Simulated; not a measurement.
# Ag6Sn2, PBE: a self-consistent calculation at fixed positions

Program: an electronic-structure code (development build), plane waves with its own PAW datasets. The cell is a known structure type with other elements put in, at an estimated volume. It was generated, and needn't be a real material.

## Input

Lengths are in Å, energies in eV and positions fractional. Keys for the starting density, mixing and convergence are left out.

```yaml
crystal:
  lattice:
    - [5.930162, 0.0, 0.0]
    - [0.0, 4.666357, 0.0]
    - [0.0, 0.0, 5.12003]
  atoms:
    - { symbol: Ag, position: [0.0, 0.5, 0.667] }
    - { symbol: Ag, position: [0.5, 0.0, 0.333] }
    - { symbol: Sn, position: [0.0, 0.0, 0.333] }
    - { symbol: Sn, position: [0.5, 0.5, 0.667] }
    - { symbol: Ag, position: [0.25, 0.0, 0.833] }
    - { symbol: Ag, position: [0.75, 0.0, 0.833] }
    - { symbol: Ag, position: [0.75, 0.5, 0.167] }
    - { symbol: Ag, position: [0.25, 0.5, 0.167] }
kpoints:
  mp_grid: { grid: [3, 4, 4], shift: [0.0, 0.5, 0.5] }
magnetization:
  spin_polarized: false
scf:
  occupations: { method: fermi_dirac }
  lower_state_search: "off"
hamiltonian:
  pseudopotentials: { kind: paw }
  xc: pbe
basis:
  ecutwfc: 420
```

## Result

- Free energy: -57591.5240 eV per cell, -7198.9405 eV per atom (its zero depends on the PAW datasets)
- Energy extrapolated to zero smearing: -57591.4845 eV per cell
- Valence electrons: 142
- k-points at the start of the run: 8
- Spin: not polarised

Electrons near each atom are the smooth valence density's integral over a sphere (radii in Å: Ag 1.40, Sn 1.40). The spheres may overlap, only waves up to 11 Å⁻¹ are summed, and the values aren't ionic charges.

| Atom | Electrons |
|---|---|
| Ag 1 | 18.16 |
| Ag 2 | 18.16 |
| Sn 3 | 12.32 |
| Sn 4 | 12.32 |
| Ag 5 | 18.16 |
| Ag 6 | 18.16 |
| Ag 7 | 18.16 |
| Ag 8 | 18.16 |

Long-wave Fourier components of the smooth valence density, as its integral over the cell times exp(-iG·r), in electrons:

| h k l | d, Å | Re | Im |
|---|---|---|---|
| 0 0 1 | 5.120 | 5.04 | 0.00 |
| 1 0 1 | 3.875 | 0.00 | 8.44 |
| 1 0 -1 | 3.875 | 0.00 | -8.44 |
| 1 1 0 | 3.667 | -9.64 | 0.00 |
| 1 -1 0 | 3.667 | -9.64 | 0.00 |
| 0 1 1 | 3.449 | 0.00 | 8.22 |
| 0 1 -1 | 3.449 | 0.00 | -8.22 |
| 1 1 1 | 2.981 | 4.46 | 0.00 |
| 1 1 -1 | 2.981 | 4.46 | 0.00 |
| 1 -1 1 | 2.981 | 4.46 | 0.00 |
| 1 -1 -1 | 2.981 | 4.46 | 0.00 |
| 2 0 0 | 2.965 | -8.91 | 0.00 |
| 2 0 1 | 2.566 | -40.1 | 0.00 |
| 2 0 -1 | 2.566 | -40.1 | 0.00 |

This state isn't known to be the ground state.
